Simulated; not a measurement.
# Sc2Br4Al2Ca3Si2, r2SCAN: a self-consistent calculation at fixed positions

Program: an electronic-structure code (development build), plane waves with its own PAW datasets. The cell is a stack of two films. It was generated, and needn't be a real material.

## Input

Lengths are in Å, energies in eV and positions fractional. Keys for the starting density, mixing and convergence are left out.

```yaml
crystal:
  lattice:
    - [9.488578, -0.01528, -0.003473]
    - [0.14335, -6.318314, 0.011034]
    - [-0.002433, -0.011633, 6.633269]
  atoms:
    - { symbol: Sc, position: [0.020541, 0.420475, 0.13216] }
    - { symbol: Sc, position: [0.2751, 0.912603, 0.10925] }
    - { symbol: Br, position: [0.637146, 0.679978, 0.111136] }
    - { symbol: Br, position: [0.38823, 0.427693, 0.345866] }
    - { symbol: Br, position: [0.644764, 0.171178, 0.117985] }
    - { symbol: Br, position: [0.871751, 0.939056, 0.328061] }
    - { symbol: Al, position: [0.974252, 0.183408, 0.676379] }
    - { symbol: Al, position: [0.219933, 0.180381, 0.795944] }
    - { symbol: Ca, position: [0.48116, 0.446532, 0.690293] }
    - { symbol: Ca, position: [0.715561, 0.939093, 0.803772] }
    - { symbol: Ca, position: [0.089024, 0.699449, 0.732888] }
    - { symbol: Si, position: [0.791475, 0.410567, 0.829569] }
    - { symbol: Si, position: [0.404665, 0.946005, 0.643186] }
kpoints:
  mp_grid: { grid: [2, 3, 3], shift: [0.5, 0.5, 0.5] }
magnetization:
  spin_polarized: false
scf:
  occupations: { method: fermi_dirac }
  lower_state_search: "off"
hamiltonian:
  pseudopotentials: { kind: paw }
  xc: r2scan
basis:
  ecutwfc: 500
```

## Result

- Free energy: -23279.0998 eV per cell, -1790.7000 eV per atom (its zero depends on the PAW datasets)
- Energy extrapolated to zero smearing: -23278.9703 eV per cell
- Valence electrons: 94
- k-points at the start of the run: 9
- Spin: not polarised

Electrons near each atom are the smooth valence density's integral over a sphere (radii in Å: Sc 1.40, Br 1.40, Al 1.40, Ca 1.40, Si 1.40). The spheres may overlap, only waves up to 11 Å⁻¹ are summed, and the values aren't ionic charges.

| Atom | Electrons |
|---|---|
| Sc 1 | 9.18 |
| Sc 2 | 9.19 |
| Br 3 | 6.15 |
| Br 4 | 6.16 |
| Br 5 | 6.15 |
| Br 6 | 6.03 |
| Al 7 | 2.02 |
| Al 8 | 2.12 |
| Ca 9 | 8.49 |
| Ca 10 | 8.49 |
| Ca 11 | 8.35 |
| Si 12 | 3.10 |
| Si 13 | 3.01 |

Long-wave Fourier components of the smooth valence density, as its integral over the cell times exp(-iG·r), in electrons:

| h k l | d, Å | Re | Im |
|---|---|---|---|
| 1 0 0 | 9.486 | -2.55 | 1.43 |
| 0 0 1 | 6.633 | 14.6 | 3.04 |
| 0 1 0 | 6.318 | -0.43 | 4.03 |
| 1 0 -1 | 5.438 | 5.11 | 6.12 |
| 1 0 1 | 5.434 | 1.14 | 1.55 |
| 1 1 0 | 5.318 | 2.52 | 8.81 |
| 1 -1 0 | 5.200 | -2.29 | 2.28 |
| 2 0 0 | 4.743 | 1.21 | -4.23 |
| 0 1 1 | 4.583 | -0.88 | 0.76 |
| 0 1 -1 | 4.567 | 8.16 | 2.24 |
| 1 1 1 | 4.154 | -17.2 | -7.95 |
| 1 1 -1 | 4.144 | 1.49 | -14.6 |
| 1 -1 -1 | 4.099 | -15.9 | -1.40 |
| 1 -1 1 | 4.086 | -10.6 | 1.10 |

This state isn't known to be the ground state.
